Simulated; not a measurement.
# V2Pt6, RPBE: a self-consistent calculation at fixed positions

Program: an electronic-structure code (development build), plane waves with its own PAW datasets. The cell is a known structure type with other elements put in, at an estimated volume. It was generated, and needn't be a real material.

## Input

Lengths are in Å, energies in eV and positions fractional. Keys for the starting density, mixing and convergence are left out.

```yaml
crystal:
  lattice:
    - [1.96038585, 5.88115654, -4.03221383]
    - [3.92077069, 0.0, 0.0]
    - [-1.96038585, 1.96038484, 4.03221383]
  atoms:
    - { symbol: V, position: [0.0, 0.0, 0.0], spin: 2, spin_axis: [-0.26633, 0.79307, 0.54782] }
    - { symbol: V, position: [0.5, 0.0, 0.5], spin: 2, spin_axis: [0.43724, -0.00245, -0.89934] }
    - { symbol: Pt, position: [0.125, 0.25, 0.625] }
    - { symbol: Pt, position: [0.625, 0.25, 0.125] }
    - { symbol: Pt, position: [0.375, 0.75, 0.875] }
    - { symbol: Pt, position: [0.875, 0.75, 0.375] }
    - { symbol: Pt, position: [0.25, 0.5, 0.25] }
    - { symbol: Pt, position: [0.75, 0.5, 0.75] }
kpoints:
  mp_grid: { grid: [3, 5, 4], shift: [0.5, 0.0, 0.0] }
magnetization:
  noncollinear: true
  spin_orbit: false
scf:
  occupations: { method: fermi_dirac }
hamiltonian:
  pseudopotentials: { kind: paw }
  xc: rpbe
basis:
  ecutwfc: 420
```

## Result

- Free energy: -81058.1550 eV per cell, -10132.2694 eV per atom (its zero depends on the PAW datasets)
- Energy extrapolated to zero smearing: -81058.0364 eV per cell
- Valence electrons: 134
- k-points at the start of the run: 31
- Spin: spinor wavefunctions
- Total spin moment of the cell: about (0.3, 1.4, -0.6) μB

Electrons near each atom are the smooth valence density's integral over a sphere (radii in Å: V 1.40, Pt 1.40). The spheres may overlap, only waves up to 11 Å⁻¹ are summed, and the values aren't ionic charges. The spin moments are the program's own, under a smooth weight round each atom that overlaps its neighbours', so an atom can show some of a neighbour's spin and they needn't add up to the total.

| Atom | Electrons | Spin moment (x, y, z), μB |
|---|---|---|
| V 1 | 12.07 | 0.16, 0.72, -0.32 |
| V 2 | 12.07 | 0.16, 0.73, -0.32 |
| Pt 3 | 17.05 | -0.01, -0.04, 0.02 |
| Pt 4 | 17.05 | -0.01, -0.04, 0.02 |
| Pt 5 | 17.05 | -0.01, -0.04, 0.02 |
| Pt 6 | 17.05 | -0.01, -0.04, 0.02 |
| Pt 7 | 17.05 | -0.01, -0.04, 0.02 |
| Pt 8 | 17.05 | -0.01, -0.04, 0.02 |

Long-wave Fourier components of the smooth valence density, as its integral over the cell times exp(-iG·r), in electrons:

| h k l | d, Å | Re | Im |
|---|---|---|---|
| 1 0 -1 | 4.032 | -7.09 | 0.00 |
| 2 0 0 | 3.526 | -6.32 | 0.00 |
| 0 1 0 | 3.526 | -6.32 | 0.00 |
| 1 1 -1 | 3.526 | -6.32 | 0.00 |
| 1 0 1 | 3.526 | -6.31 | 0.00 |
| 1 -1 1 | 2.772 | -4.44 | 0.00 |
| 2 1 0 | 2.772 | -4.45 | 0.00 |
| 2 -1 0 | 2.284 | 60.1 | 0.00 |
| 3 1 -1 | 2.284 | 60.1 | 0.00 |
| 0 1 -2 | 2.284 | 60.1 | 0.00 |
| 1 1 1 | 2.284 | 60.1 | 0.00 |
| 3 0 -1 | 2.217 | -2.46 | 0.00 |
| 1 -1 -1 | 2.217 | -2.46 | 0.00 |
| 2 1 -2 | 2.217 | -2.46 | 0.00 |

This state isn't known to be the ground state.
